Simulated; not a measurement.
# B2Rh6Dy2, r2SCAN: a self-consistent calculation at fixed positions

Program: an electronic-structure code (development build), plane waves with its own PAW datasets. The cell is a slab in vacuum. It was generated, and needn't be a real material.

## Input

Lengths are in Å, energies in eV and positions fractional. Keys for the starting density, mixing and convergence are left out.

```yaml
crystal:
  lattice:
    - [4.234129, 0.0, 0.0]
    - [-0.006519, -4.280176, 0.0]
    - [0.0, 0.0, 18.721001]
  atoms:
    - { symbol: B, position: [0.517005, 0.508226, 0.173272] }
    - { symbol: B, position: [0.553637, 0.479894, 0.402194] }
    - { symbol: Rh, position: [0.530847, 0.018532, 0.171997] }
    - { symbol: Rh, position: [0.547274, 0.951541, 0.402485] }
    - { symbol: Rh, position: [0.99431, 0.477125, 0.172394] }
    - { symbol: Rh, position: [0.038497, 0.440858, 0.397561] }
    - { symbol: Rh, position: [0.504927, 0.4809, 0.056612] }
    - { symbol: Rh, position: [0.583947, 0.470069, 0.273767] }
    - { symbol: Dy, position: [0.037565, 0.995364, 0.062074] }
    - { symbol: Dy, position: [0.016671, 0.978342, 0.280222] }
kpoints:
  mp_grid: { grid: [4, 4, 1], shift: [0.5, 0.0, 0.0] }
magnetization:
  spin_polarized: false
scf:
  occupations: { method: fermi_dirac }
  lower_state_search: standard
hamiltonian:
  pseudopotentials: { kind: paw }
  xc: r2scan
basis:
  ecutwfc: 500
```

## Result

- Free energy: -60032.8856 eV per cell, -6003.2886 eV per atom (its zero depends on the PAW datasets)
- Energy extrapolated to zero smearing: -60032.4985 eV per cell
- Valence electrons: 148
- k-points at the start of the run: 8
- Spin: not polarised

Electrons near each atom are the smooth valence density's integral over a sphere (radii in Å: B 1.15, Rh 1.40, Dy 1.40). The spheres may overlap, only waves up to 11 Å⁻¹ are summed, and the values aren't ionic charges.

| Atom | Electrons |
|---|---|
| B 1 | 3.47 |
| B 2 | 2.95 |
| Rh 3 | 16.47 |
| Rh 4 | 16.19 |
| Rh 5 | 16.53 |
| Rh 6 | 16.22 |
| Rh 7 | 16.19 |
| Rh 8 | 16.53 |
| Dy 9 | 17.82 |
| Dy 10 | 17.89 |

Long-wave Fourier components of the smooth valence density, as its integral over the cell times exp(-iG·r), in electrons:

| h k l | d, Å | Re | Im |
|---|---|---|---|
| 0 0 1 | 18.721 | 15.3 | -103 |
| 0 0 2 | 9.361 | -16.0 | -7.89 |
| 0 0 3 | 6.240 | 7.46 | -28.8 |
| 0 0 4 | 4.680 | -10.2 | -3.32 |
| 0 1 0 | 4.280 | 0.48 | -6.05 |
| 1 0 0 | 4.234 | 1.87 | 6.60 |
| 0 1 1 | 4.173 | -3.50 | -2.15 |
| 0 1 -1 | 4.173 | 5.50 | -1.70 |
| 1 0 1 | 4.130 | 8.13 | -5.75 |
| 1 0 -1 | 4.130 | -6.63 | -0.77 |
| 0 1 2 | 3.893 | -1.93 | 0.76 |
| 0 1 -2 | 3.893 | 2.86 | 1.87 |
| 1 0 2 | 3.858 | -5.06 | -7.38 |
| 1 0 -2 | 3.858 | -0.94 | -8.65 |

This state isn't known to be the ground state.
